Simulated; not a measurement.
# Mn9Zn3N3, PBE: a self-consistent calculation at fixed positions

Program: an electronic-structure code (development build), plane waves with its own PAW datasets. The cell is a slab in vacuum. It was generated, and needn't be a real material.

## Input

Lengths are in Å, energies in eV and positions fractional. Keys for the starting density, mixing and convergence are left out.

```yaml
crystal:
  lattice:
    - [3.777339, 0.0, 0.0]
    - [-0.0631, -3.912547, 0.0]
    - [0.0, 0.0, 24.309174]
  atoms:
    - { symbol: Mn, position: [0.00046, 0.491723, 0.045993], spin: 4.5 }
    - { symbol: Mn, position: [0.932204, 0.485251, 0.202143], spin: 4.5 }
    - { symbol: Mn, position: [0.87779, 0.51671, 0.36185], spin: 4.5 }
    - { symbol: Mn, position: [0.466718, 0.497765, 0.119395], spin: 4.5 }
    - { symbol: Mn, position: [0.44868, 0.478247, 0.285515], spin: 4.5 }
    - { symbol: Mn, position: [0.37939, 0.460919, 0.448872], spin: 4.5 }
    - { symbol: Mn, position: [0.473326, 0.979206, 0.043348], spin: 4.5 }
    - { symbol: Mn, position: [0.459155, 0.016269, 0.201828], spin: 4.5 }
    - { symbol: Mn, position: [0.437929, 0.97249, 0.359124], spin: 4.5 }
    - { symbol: Zn, position: [0.959633, 0.963505, 0.122] }
    - { symbol: Zn, position: [0.926305, 0.00694, 0.285292] }
    - { symbol: Zn, position: [0.869434, 0.990672, 0.441424] }
    - { symbol: "N", position: [0.501846, 0.498143, 0.030369] }
    - { symbol: "N", position: [0.446682, 0.495215, 0.205409] }
    - { symbol: "N", position: [0.410516, 0.479654, 0.370651] }
kpoints:
  mp_grid: { grid: [5, 5, 1], shift: [0.5, 0.5, 0.0] }
magnetization:
  spin_polarized: true
scf:
  occupations: { method: gaussian, width: 0.2256 }
hamiltonian:
  pseudopotentials: { kind: paw }
  xc: pbe
basis:
  ecutwfc: 420
```

## Result

- Free energy: -46198.3724 eV per cell, -3079.8915 eV per atom (its zero depends on the PAW datasets)
- Energy extrapolated to zero smearing: -46198.2074 eV per cell
- Valence electrons: 186
- k-points at the start of the run: 13
- Spin: collinear
- Total spin moment of the cell: about 4.4 μB

Electrons near each atom are the smooth valence density's integral over a sphere (radii in Å: Mn 1.40, Zn 1.40, N 1.02). The spheres may overlap, only waves up to 11 Å⁻¹ are summed, and the values aren't ionic charges. The spin moments are the program's own, from other spheres that don't overlap.

| Atom | Electrons | Spin moment, μB |
|---|---|---|
| Mn 1 | 14.94 | 2.15 |
| Mn 2 | 15.15 | 1.37 |
| Mn 3 | 15.30 | 1.09 |
| Mn 4 | 14.72 | 1.78 |
| Mn 5 | 14.91 | 1.91 |
| Mn 6 | 14.33 | 3.05 |
| Mn 7 | 14.70 | -2.80 |
| Mn 8 | 14.92 | -2.41 |
| Mn 9 | 14.98 | -2.28 |
| Zn 10 | 11.54 | -0.02 |
| Zn 11 | 11.53 | -0.02 |
| Zn 12 | 11.30 | -0.04 |
| N 13 | 4.99 | -0.03 |
| N 14 | 5.21 | -0.03 |
| N 15 | 5.21 | -0.02 |

Long-wave Fourier components of the smooth valence density, as its integral over the cell times exp(-iG·r), in electrons:

| h k l | d, Å | Re | Im |
|---|---|---|---|
| 0 0 1 | 24.309 | 9.57 | -122 |
| 0 0 2 | 12.155 | -6.44 | -1.28 |
| 0 0 3 | 8.103 | 11.5 | -41.1 |
| 0 0 4 | 6.077 | -7.29 | -6.24 |
| 0 0 5 | 4.862 | 11.4 | -22.4 |
| 0 0 6 | 4.051 | -0.58 | -17.8 |
| 0 1 0 | 3.913 | -18.7 | -1.10 |
| 0 1 1 | 3.863 | -2.92 | 14.0 |
| 0 1 -1 | 3.863 | -0.47 | -9.01 |
| 1 0 0 | 3.777 | -20.6 | -0.20 |
| 1 0 1 | 3.732 | 1.40 | 11.4 |
| 1 0 -1 | 3.732 | -2.30 | -15.0 |
| 0 1 2 | 3.724 | -0.36 | 3.08 |
| 0 1 -2 | 3.724 | -1.46 | 1.30 |

A later search on this cell and these settings reached a state 5.5 meV per atom lower, so the state above isn't the ground state.
